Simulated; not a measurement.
# Pd3Tl3Y3, r2SCAN: a self-consistent calculation at fixed positions

Program: an electronic-structure code (development build), plane waves with its own PAW datasets. The cell is strained, with displaced atoms. It was generated, and needn't be a real material.

## Input

Lengths are in Å, energies in eV and positions fractional. Keys for the starting density, mixing and convergence are left out.

```yaml
crystal:
  lattice:
    - [4.066576, 6.826274, 0.048038]
    - [-3.863709, 6.709149, 0.123152]
    - [-0.036364, 0.047849, 3.809067]
  atoms:
    - { symbol: Pd, position: [0.978357, 0.018827, 0.529918] }
    - { symbol: Tl, position: [0.248897, 0.713768, 0.032761] }
    - { symbol: Tl, position: [0.780837, 0.953652, 0.985751] }
    - { symbol: Tl, position: [0.959628, 0.265579, 0.04205] }
    - { symbol: Pd, position: [0.351774, 0.360148, 0.949476] }
    - { symbol: Pd, position: [0.627961, 0.693369, 0.007265] }
    - { symbol: "Y", position: [0.570887, 0.438348, 0.392615] }
    - { symbol: "Y", position: [0.430338, 0.954529, 0.496421] }
    - { symbol: "Y", position: [0.957923, 0.586516, 0.471616] }
kpoints:
  mp_grid: { grid: [3, 3, 5], shift: [0.0, 0.5, 0.5] }
magnetization:
  spin_polarized: false
scf:
  occupations: { method: fermi_dirac, width: 0.0361 }
  lower_state_search: "off"
hamiltonian:
  pseudopotentials: { kind: paw }
  xc: r2scan
basis:
  ecutwfc: 500
```

## Result

- Free energy: -66915.9133 eV per cell, -7435.1015 eV per atom (its zero depends on the PAW datasets)
- Energy extrapolated to zero smearing: -66915.9030 eV per cell
- Valence electrons: 126
- k-points at the start of the run: 23
- Spin: not polarised

Electrons near each atom are the smooth valence density's integral over a sphere (radii in Å: Pd 1.40, Tl 1.40, Y 1.40). The spheres may overlap, only waves up to 11 Å⁻¹ are summed, and the values aren't ionic charges.

| Atom | Electrons |
|---|---|
| Pd 1 | 17.47 |
| Tl 2 | 11.56 |
| Tl 3 | 11.51 |
| Tl 4 | 11.51 |
| Pd 5 | 17.38 |
| Pd 6 | 17.59 |
| Y 7 | 8.99 |
| Y 8 | 8.86 |
| Y 9 | 8.82 |

Long-wave Fourier components of the smooth valence density, as its integral over the cell times exp(-iG·r), in electrons:

| h k l | d, Å | Re | Im |
|---|---|---|---|
| 1 0 0 | 6.931 | 0.51 | 6.03 |
| 1 1 0 | 6.764 | 10.6 | 0.09 |
| 0 1 0 | 6.751 | -0.30 | 7.66 |
| 2 1 0 | 3.971 | 26.6 | -5.28 |
| 1 -1 0 | 3.963 | 25.9 | 17.0 |
| 1 2 0 | 3.870 | 18.6 | -6.03 |
| 0 0 1 | 3.808 | 20.3 | -2.54 |
| 2 0 0 | 3.465 | 12.9 | 12.7 |
| 2 2 0 | 3.382 | -3.18 | 6.27 |
| 0 2 0 | 3.375 | 4.10 | 5.75 |
| 0 1 1 | 3.359 | -13.6 | 8.76 |
| 1 1 1 | 3.355 | -14.5 | 1.93 |
| 1 0 -1 | 3.343 | -19.0 | -2.46 |
| 1 0 1 | 3.332 | -12.4 | -0.45 |

This state isn't known to be the ground state.
